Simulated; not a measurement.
# YAl3Ni2, r2SCAN: a self-consistent calculation at fixed positions

Program: an electronic-structure code (development build), plane waves with its own PAW datasets. The cell is a known structure type with other elements put in, at an estimated volume. It was generated, and needn't be a real material.

## Input

Lengths are in Å, energies in eV and positions fractional. Keys for the starting density, mixing and convergence are left out.

```yaml
crystal:
  lattice:
    - [5.292264, 0.0, 0.0]
    - [-2.646132, 4.583239, 0.0]
    - [0.0, 0.0, 4.107017]
  atoms:
    - { symbol: "Y", position: [0.0, 0.0, 0.0] }
    - { symbol: Al, position: [0.5, 0.0, 0.5] }
    - { symbol: Al, position: [0.5, 0.5, 0.5] }
    - { symbol: Al, position: [0.0, 0.5, 0.5] }
    - { symbol: Ni, position: [0.3333, 0.6667, 0.0] }
    - { symbol: Ni, position: [0.6666, 0.3333, 0.0] }
kpoints:
  mp_grid: { grid: [4, 4, 5], shift: [0.0, 0.0, 0.5] }
magnetization:
  spin_polarized: false
scf:
  occupations: { method: cold, width: 0.0457 }
  lower_state_search: "off"
hamiltonian:
  pseudopotentials: { kind: paw }
  xc: r2scan
basis:
  ecutwfc: 500
```

## Result

- Free energy: -17175.3679 eV per cell, -2862.5613 eV per atom (its zero depends on the PAW datasets)
- Energy extrapolated to zero smearing: -17175.3674 eV per cell
- Valence electrons: 56
- k-points at the start of the run: 21
- Spin: not polarised

Electrons near each atom are the smooth valence density's integral over a sphere (radii in Å: Y 1.40, Al 1.40, Ni 1.38). The spheres may overlap, only waves up to 11 Å⁻¹ are summed, and the values aren't ionic charges.

| Atom | Electrons |
|---|---|
| Y 1 | 8.79 |
| Al 2 | 2.34 |
| Al 3 | 2.34 |
| Al 4 | 2.34 |
| Ni 5 | 17.75 |
| Ni 6 | 17.75 |

Long-wave Fourier components of the smooth valence density, as its integral over the cell times exp(-iG·r), in electrons:

| h k l | d, Å | Re | Im |
|---|---|---|---|
| 0 1 0 | 4.583 | -9.77 | 0.00 |
| 1 0 0 | 4.583 | -9.78 | 0.00 |
| 1 -1 0 | 4.583 | -9.78 | 0.00 |
| 0 0 1 | 4.107 | 34.1 | 0.00 |
| 0 1 1 | 3.059 | -7.92 | 0.00 |
| 0 1 -1 | 3.059 | -7.92 | 0.00 |
| 1 0 1 | 3.059 | -7.93 | 0.00 |
| 1 0 -1 | 3.059 | -7.93 | 0.00 |
| 1 -1 1 | 3.059 | -7.93 | 0.00 |
| 1 -1 -1 | 3.059 | -7.93 | 0.00 |
| 1 1 0 | 2.646 | 29.7 | 0.01 |
| 1 -2 0 | 2.646 | 29.7 | 0.01 |
| 2 -1 0 | 2.646 | 29.7 | 0.02 |
| 0 2 0 | 2.292 | -8.05 | 0.00 |

This state isn't known to be the ground state.
